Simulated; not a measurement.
# Co2Cl4, LDA +U: a self-consistent calculation at fixed positions

Program: an electronic-structure code (development build), plane waves with its own PAW datasets. The cell is a known structure type with other elements put in, at an estimated volume. It was generated, and needn't be a real material.

## Input

Lengths are in Å, energies in eV and positions fractional. Keys for the starting density, mixing and convergence are left out.

```yaml
crystal:
  lattice:
    - [5.678143, 0.0, 0.0]
    - [0.0, 5.678143, 0.0]
    - [0.0, 0.0, 3.73253682]
  atoms:
    - { symbol: Co, position: [0.0, 0.0, 0.0], spin: 3.0 }
    - { symbol: Co, position: [0.5, 0.5, 0.5], spin: -3.0 }
    - { symbol: Cl, position: [0.304, 0.304, 0.0] }
    - { symbol: Cl, position: [0.696, 0.696, 0.0] }
    - { symbol: Cl, position: [0.804, 0.196, 0.5] }
    - { symbol: Cl, position: [0.196, 0.804, 0.5] }
kpoints:
  mp_grid: { grid: [3, 3, 5], shift: [0.0, 0.0, 0.5] }
magnetization:
  spin_polarized: true
scf:
  occupations: { method: fermi_dirac }
hamiltonian:
  pseudopotentials: { kind: paw }
  xc: lda
  hubbard:
    projectors: all-electron-ortho-atomic
    sites: [{ species: Co, l: d, u_eff: 3.09 }]
basis:
  ecutwfc: 420
```

## Result

- Free energy: -14302.3934 eV per cell, -2383.7322 eV per atom (its zero depends on the PAW datasets)
- Energy extrapolated to zero smearing: -14302.3933 eV per cell
- Valence electrons: 62
- k-points at the start of the run: 12
- Spin: collinear
- Total spin moment of the cell: about 0.0 μB

Electrons near each atom are the smooth valence density's integral over a sphere (radii in Å: Co 1.39, Cl 1.28). The spheres may overlap, only waves up to 11 Å⁻¹ are summed, and the values aren't ionic charges. The spin moments are the program's own, from other spheres that don't overlap.

| Atom | Electrons | Spin moment, μB |
|---|---|---|
| Co 1 | 16.12 | 2.52 |
| Co 2 | 16.12 | -2.52 |
| Cl 3 | 6.23 | -0.03 |
| Cl 4 | 6.23 | -0.03 |
| Cl 5 | 6.23 | 0.03 |
| Cl 6 | 6.23 | 0.03 |

Long-wave Fourier components of the smooth valence density, as its integral over the cell times exp(-iG·r), in electrons:

| h k l | d, Å | Re | Im |
|---|---|---|---|
| 1 1 0 | 4.015 | 29.9 | 0.00 |
| 1 -1 0 | 4.015 | 29.9 | 0.00 |
| 0 1 1 | 3.119 | 20.3 | 0.00 |
| 0 1 -1 | 3.119 | 20.3 | 0.00 |
| 1 0 1 | 3.119 | 20.3 | 0.00 |
| 1 0 -1 | 3.119 | 20.3 | 0.00 |
| 0 2 0 | 2.839 | 14.3 | 0.00 |
| 2 0 0 | 2.839 | 14.3 | 0.00 |
| 1 1 1 | 2.734 | -10.7 | 0.00 |
| 1 1 -1 | 2.734 | -10.7 | 0.00 |
| 1 -1 1 | 2.734 | 10.7 | 0.00 |
| 1 -1 -1 | 2.734 | 10.7 | 0.00 |
| 1 2 0 | 2.539 | 6.25 | 0.00 |
| 1 -2 0 | 2.539 | -6.25 | 0.00 |

This state isn't known to be the ground state.
